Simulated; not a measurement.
# Rh3In3Tm3, LDA: a self-consistent calculation at fixed positions

Program: an electronic-structure code (development build), plane waves with its own PAW datasets. The cell is strained, with displaced atoms. It was generated, and needn't be a real material.

## Input

Lengths are in Å, energies in eV and positions fractional. Keys for the starting density, mixing and convergence are left out.

```yaml
crystal:
  lattice:
    - [3.749374, 6.47416, -0.002753]
    - [-3.740713, 6.46916, 0.006214]
    - [-0.004566, 0.001018, 3.802641]
  atoms:
    - { symbol: Rh, position: [0.008945, 0.998773, 0.51698] }
    - { symbol: In, position: [0.740265, 0.2534, 0.994184] }
    - { symbol: In, position: [0.255346, 0.994574, 0.00474] }
    - { symbol: In, position: [0.97789, 0.742041, 0.998076] }
    - { symbol: Tm, position: [0.410366, 0.57619, 0.544514] }
    - { symbol: Tm, position: [0.588317, 0.007378, 0.507475] }
    - { symbol: Tm, position: [0.002692, 0.400625, 0.462347] }
    - { symbol: Rh, position: [0.326665, 0.330462, 0.992161] }
    - { symbol: Rh, position: [0.667976, 0.666134, 0.947998] }
kpoints:
  mp_grid: { grid: [3, 3, 5], shift: [0.5, 0.0, 0.5] }
magnetization:
  spin_polarized: false
scf:
  occupations: { method: fermi_dirac }
  lower_state_search: "off"
hamiltonian:
  pseudopotentials: { kind: paw }
  xc: lda
basis:
  ecutwfc: 420
```

## Result

- Free energy: -73259.6546 eV per cell, -8139.9616 eV per atom (its zero depends on the PAW datasets)
- Energy extrapolated to zero smearing: -73259.0681 eV per cell
- Valence electrons: 159
- k-points at the start of the run: 23
- Spin: not polarised

Electrons near each atom are the smooth valence density's integral over a sphere (radii in Å: Rh 1.40, In 1.40, Tm 1.40). The spheres may overlap, only waves up to 11 Å⁻¹ are summed, and the values aren't ionic charges.

| Atom | Electrons |
|---|---|
| Rh 1 | 16.41 |
| In 2 | 11.69 |
| In 3 | 11.70 |
| In 4 | 11.67 |
| Tm 5 | 20.96 |
| Tm 6 | 20.96 |
| Tm 7 | 20.97 |
| Rh 8 | 16.29 |
| Rh 9 | 16.30 |

Long-wave Fourier components of the smooth valence density, as its integral over the cell times exp(-iG·r), in electrons:

| h k l | d, Å | Re | Im |
|---|---|---|---|
| 1 0 0 | 6.487 | -3.67 | -0.04 |
| 0 1 0 | 6.479 | -3.84 | -3.22 |
| 1 1 0 | 6.472 | -5.18 | 0.70 |
| 0 0 1 | 3.803 | -12.9 | 7.83 |
| 1 -1 0 | 3.745 | 8.36 | 15.1 |
| 2 1 0 | 3.741 | 3.25 | -19.1 |
| 1 2 0 | 3.736 | 4.99 | 14.4 |
| 1 0 -1 | 3.283 | -2.25 | 10.3 |
| 0 1 1 | 3.283 | -11.2 | 1.10 |
| 1 1 1 | 3.279 | -6.35 | 5.86 |
| 1 0 1 | 3.278 | -4.74 | -8.08 |
| 1 1 -1 | 3.278 | -5.13 | -7.01 |
| 0 1 -1 | 3.276 | 2.50 | 3.68 |
| 2 0 0 | 3.243 | 21.5 | -0.37 |

This state isn't known to be the ground state.
